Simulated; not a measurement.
# ScInAg2, PBEsol: a self-consistent calculation at fixed positions

Program: an electronic-structure code (development build), plane waves with its own PAW datasets. The cell is disordered. It was generated, and needn't be a real material.

## Input

Lengths are in Å, energies in eV and positions fractional. Keys for the starting density, mixing and convergence are left out.

```yaml
crystal:
  lattice:
    - [4.690946, -0.391537, 0.999171]
    - [-0.155737, 3.859984, 0.450472]
    - [-0.30777, 0.339421, 4.795145]
  atoms:
    - { symbol: Sc, position: [0.471746, 0.553862, 0.873905] }
    - { symbol: In, position: [0.591216, 0.006853, 0.316019] }
    - { symbol: Ag, position: [0.060314, 0.663108, 0.341511] }
    - { symbol: Ag, position: [0.964511, 0.117959, 0.8146] }
kpoints:
  mp_grid: { grid: [4, 5, 4], shift: [0.0, 0.5, 0.5] }
magnetization:
  spin_polarized: false
scf:
  occupations: { method: gaussian, width: 0.0175 }
  lower_state_search: "off"
hamiltonian:
  pseudopotentials: { kind: paw }
  xc: pbesol
basis:
  ecutwfc: 420
```

## Result

- Free energy: -22681.2054 eV per cell, -5670.3013 eV per atom (its zero depends on the PAW datasets)
- Energy extrapolated to zero smearing: -22681.2049 eV per cell
- Valence electrons: 62
- k-points at the start of the run: 40
- Spin: not polarised

Electrons near each atom are the smooth valence density's integral over a sphere (radii in Å: Sc 1.40, In 1.40, Ag 1.40). The spheres may overlap, only waves up to 11 Å⁻¹ are summed, and the values aren't ionic charges.

| Atom | Electrons |
|---|---|
| Sc 1 | 9.41 |
| In 2 | 11.60 |
| Ag 3 | 18.07 |
| Ag 4 | 18.07 |

Long-wave Fourier components of the smooth valence density, as the integral over the cell of the density times exp(-iG·r), in electrons:

| h k l | d, Å | Re | Im |
|---|---|---|---|
| 1 0 0 | 4.728 | 13.5 | 1.66 |
| 0 0 1 | 4.670 | -0.57 | -2.03 |
| 0 1 0 | 3.790 | 5.22 | 4.69 |
| 1 0 1 | 3.626 | -5.80 | 4.64 |
| 0 1 1 | 3.289 | 16.0 | -5.15 |
| 1 -1 0 | 3.156 | -4.18 | 10.1 |
| 1 0 -1 | 3.085 | -1.32 | -1.70 |
| 1 1 0 | 2.792 | 8.38 | 8.97 |
| 1 1 1 | 2.706 | 30.4 | 9.24 |
| 1 -1 -1 | 2.695 | 26.8 | -14.6 |
| 0 1 -1 | 2.687 | -13.6 | -9.90 |
| 1 -1 1 | 2.542 | -0.10 | 29.1 |
| 2 0 0 | 2.364 | 23.7 | -6.24 |
| 0 0 2 | 2.335 | -14.9 | 25.6 |

This state isn't known to be the ground state.
